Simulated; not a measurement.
# O2Er2Se, PBE: a self-consistent calculation at fixed positions

Program: an electronic-structure code (development build), plane waves with its own PAW datasets. The cell is a known structure type with other elements put in, then strained and with its atoms displaced. It was generated, and needn't be a real material.

## Input

Lengths are in Å, energies in eV and positions fractional. Keys for the starting density, mixing and convergence are left out.

```yaml
crystal:
  lattice:
    - [3.76146, -0.009049, -0.028045]
    - [-1.888567, 3.230164, 0.017988]
    - [-0.049842, 0.008139, 6.740185]
  atoms:
    - { symbol: O, position: [0.33734, 0.667816, 0.618305] }
    - { symbol: O, position: [0.666844, 0.352202, 0.372511] }
    - { symbol: Er, position: [0.311516, 0.644975, 0.290208] }
    - { symbol: Er, position: [0.649817, 0.329616, 0.710894] }
    - { symbol: Se, position: [0.98316, 0.986766, 0.005316] }
kpoints:
  mp_grid: { grid: [6, 6, 3], shift: [0.5, 0.0, 0.0] }
magnetization:
  spin_polarized: false
scf:
  occupations: { method: fermi_dirac }
  lower_state_search: "off"
hamiltonian:
  pseudopotentials: { kind: paw }
  xc: pbe
basis:
  ecutwfc: 420
```

## Result

- Free energy: -30784.3134 eV per cell, -6156.8627 eV per atom (its zero depends on the PAW datasets)
- Energy extrapolated to zero smearing: -30783.8003 eV per cell
- Valence electrons: 72
- k-points at the start of the run: 54
- Spin: not polarised

Electrons near each atom are the smooth valence density's integral over a sphere (radii in Å: O 0.95, Er 1.40, Se 1.40). The spheres may overlap, only waves up to 11 Å⁻¹ are summed, and the values aren't ionic charges.

| Atom | Electrons |
|---|---|
| O 1 | 5.72 |
| O 2 | 5.72 |
| Er 3 | 20.20 |
| Er 4 | 20.13 |
| Se 5 | 15.17 |

Long-wave Fourier components of the smooth valence density, as its integral over the cell times exp(-iG·r), in electrons:

| h k l | d, Å | Re | Im |
|---|---|---|---|
| 0 0 1 | 6.740 | -3.25 | -0.70 |
| 0 0 2 | 3.370 | -15.4 | -0.58 |
| 1 -1 0 | 3.256 | -6.91 | -0.54 |
| 1 0 0 | 3.243 | -8.20 | -0.51 |
| 0 1 0 | 3.226 | -10.4 | -0.04 |
| 1 -1 -1 | 2.948 | -2.03 | -0.18 |
| 1 0 -1 | 2.935 | 36.1 | 5.02 |
| 1 -1 1 | 2.916 | 35.6 | 0.73 |
| 0 1 1 | 2.912 | 35.9 | 2.64 |
| 1 0 1 | 2.909 | -1.22 | -1.54 |
| 0 1 -1 | 2.907 | 0.17 | -1.16 |
| 1 -1 -2 | 2.358 | 22.3 | 1.84 |
| 1 0 -2 | 2.350 | 15.4 | 1.12 |
| 0 1 2 | 2.333 | 17.0 | 0.26 |

This state isn't known to be the ground state.
